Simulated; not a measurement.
# Ni4Ag4Se4, r2SCAN: a self-consistent calculation at fixed positions

Program: an electronic-structure code (development build), plane waves with its own PAW datasets. The cell is disordered. It was generated, and needn't be a real material.

## Input

Lengths are in Å, energies in eV and positions fractional. Keys for the starting density, mixing and convergence are left out.

```yaml
crystal:
  lattice:
    - [6.081349, -0.210467, 0.133384]
    - [-0.4629, 6.533561, 0.669425]
    - [0.621166, -1.133696, 5.583135]
  atoms:
    - { symbol: Ni, position: [0.211112, 0.920645, 0.305143] }
    - { symbol: Ni, position: [0.774468, 0.960298, 0.163028] }
    - { symbol: Ni, position: [0.052036, 0.710103, 0.948243] }
    - { symbol: Ni, position: [0.488085, 0.181291, 0.030384] }
    - { symbol: Ag, position: [0.059819, 0.295567, 0.040434] }
    - { symbol: Ag, position: [0.442591, 0.609586, 0.069849] }
    - { symbol: Ag, position: [0.378453, 0.655142, 0.576572] }
    - { symbol: Ag, position: [0.77057, 0.426374, 0.737097] }
    - { symbol: Se, position: [0.520664, 0.154525, 0.483676] }
    - { symbol: Se, position: [0.787552, 0.606653, 0.327058] }
    - { symbol: Se, position: [0.141741, 0.2856, 0.493688] }
    - { symbol: Se, position: [0.872538, 0.928719, 0.63042] }
kpoints:
  mp_grid: { grid: [3, 3, 3], shift: [0.0, 0.5, 0.5] }
magnetization:
  spin_polarized: false
scf:
  occupations: { method: fermi_dirac }
  lower_state_search: "off"
hamiltonian:
  pseudopotentials: { kind: paw }
  xc: r2scan
basis:
  ecutwfc: 500
```

## Result

- Free energy: -75703.8904 eV per cell, -6308.6575 eV per atom (its zero depends on the PAW datasets)
- Energy extrapolated to zero smearing: -75703.7059 eV per cell
- Valence electrons: 212
- k-points at the start of the run: 14
- Spin: not polarised

Electrons near each atom are the smooth valence density's integral over a sphere (radii in Å: Ni 1.38, Ag 1.40, Se 1.40). The spheres may overlap, only waves up to 11 Å⁻¹ are summed, and the values aren't ionic charges.

| Atom | Electrons |
|---|---|
| Ni 1 | 17.39 |
| Ni 2 | 17.33 |
| Ni 3 | 17.33 |
| Ni 4 | 17.19 |
| Ag 5 | 17.97 |
| Ag 6 | 18.05 |
| Ag 7 | 17.99 |
| Ag 8 | 18.08 |
| Se 9 | 15.00 |
| Se 10 | 15.00 |
| Se 11 | 15.01 |
| Se 12 | 14.82 |

Long-wave Fourier components of the smooth valence density, as its integral over the cell times exp(-iG·r), in electrons:

| h k l | d, Å | Re | Im |
|---|---|---|---|
| 0 1 0 | 6.522 | -2.67 | 3.39 |
| 1 0 0 | 6.005 | 3.67 | 1.41 |
| 0 0 1 | 5.653 | 5.73 | -18.5 |
| 1 -1 0 | 4.628 | 3.29 | -3.88 |
| 0 1 -1 | 4.481 | -13.7 | 22.4 |
| 1 0 1 | 4.405 | -3.28 | 7.57 |
| 1 1 0 | 4.233 | 4.22 | 8.48 |
| 0 1 1 | 4.089 | -2.25 | -23.0 |
| 1 -1 1 | 3.908 | -7.39 | -9.45 |
| 1 0 -1 | 3.877 | 15.0 | -4.83 |
| 1 1 1 | 3.438 | -4.85 | 29.6 |
| 1 1 -1 | 3.341 | 2.85 | 4.01 |
| 1 -1 -1 | 3.325 | -7.56 | 12.0 |
| 0 2 0 | 3.261 | -11.6 | -14.3 |

This state isn't known to be the ground state.
